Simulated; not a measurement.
# Pd4In4Eu4, PBE: a self-consistent calculation at fixed positions

Program: an electronic-structure code (development build), plane waves with its own PAW datasets. The cell is strained, with displaced atoms. It was generated, and needn't be a real material.

## Input

Lengths are in Å, energies in eV and positions fractional. Keys for the starting density, mixing and convergence are left out.

```yaml
crystal:
  lattice:
    - [7.552705, 0.216235, -0.158641]
    - [0.129151, 4.389676, -0.016087]
    - [-0.181035, -0.030737, 8.790272]
  atoms:
    - { symbol: Pd, position: [0.12365, 0.244229, 0.069289] }
    - { symbol: Pd, position: [0.35014, 0.789187, 0.575422] }
    - { symbol: Pd, position: [0.642797, 0.240268, 0.470915] }
    - { symbol: Pd, position: [0.856962, 0.730349, 0.927731] }
    - { symbol: In, position: [0.267896, 0.262726, 0.418567] }
    - { symbol: In, position: [0.268125, 0.752045, 0.863327] }
    - { symbol: In, position: [0.776434, 0.21411, 0.100709] }
    - { symbol: In, position: [0.691084, 0.742354, 0.649056] }
    - { symbol: Eu, position: [0.007287, 0.193797, 0.669858] }
    - { symbol: Eu, position: [0.471605, 0.689315, 0.186437] }
    - { symbol: Eu, position: [0.514243, 0.225988, 0.803054] }
    - { symbol: Eu, position: [0.93768, 0.790525, 0.373306] }
kpoints:
  mp_grid: { grid: [3, 4, 2], shift: [0.5, 0.5, 0.5] }
magnetization:
  spin_polarized: false
scf:
  occupations: { method: fermi_dirac }
  lower_state_search: "off"
hamiltonian:
  pseudopotentials: { kind: paw }
  xc: pbe
basis:
  ecutwfc: 420
```

## Result

- Free energy: -85327.2443 eV per cell, -7110.6037 eV per atom (its zero depends on the PAW datasets)
- Energy extrapolated to zero smearing: -85325.5114 eV per cell
- Valence electrons: 192
- k-points at the start of the run: 12
- Spin: not polarised

Electrons near each atom are the smooth valence density's integral over a sphere (radii in Å: Pd 1.40, In 1.40, Eu 1.40). The spheres may overlap, only waves up to 11 Å⁻¹ are summed, and the values aren't ionic charges.

| Atom | Electrons |
|---|---|
| Pd 1 | 17.07 |
| Pd 2 | 17.40 |
| Pd 3 | 17.26 |
| Pd 4 | 17.18 |
| In 5 | 11.62 |
| In 6 | 11.61 |
| In 7 | 11.58 |
| In 8 | 11.79 |
| Eu 9 | 14.77 |
| Eu 10 | 14.67 |
| Eu 11 | 14.86 |
| Eu 12 | 14.74 |

Long-wave Fourier components of the smooth valence density, as its integral over the cell times exp(-iG·r), in electrons:

| h k l | d, Å | Re | Im |
|---|---|---|---|
| 0 0 1 | 8.784 | -8.48 | 13.7 |
| 1 0 0 | 7.538 | -3.75 | 3.87 |
| 1 0 -1 | 5.841 | 15.5 | 6.37 |
| 1 0 1 | 5.607 | 15.3 | -3.72 |
| 0 0 2 | 4.392 | 18.8 | -6.24 |
| 0 1 0 | 4.384 | 9.03 | -0.72 |
| 0 1 -1 | 3.931 | -1.37 | -5.87 |
| 0 1 1 | 3.914 | -13.6 | 7.11 |
| 1 1 0 | 3.889 | 6.30 | -4.73 |
| 1 0 -2 | 3.865 | 12.9 | -2.95 |
| 2 0 0 | 3.769 | -1.22 | 9.16 |
| 1 0 2 | 3.729 | 8.09 | 5.90 |
| 1 -1 0 | 3.698 | 6.80 | 5.26 |
| 1 1 -1 | 3.591 | -11.0 | -2.60 |

This state isn't known to be the ground state.
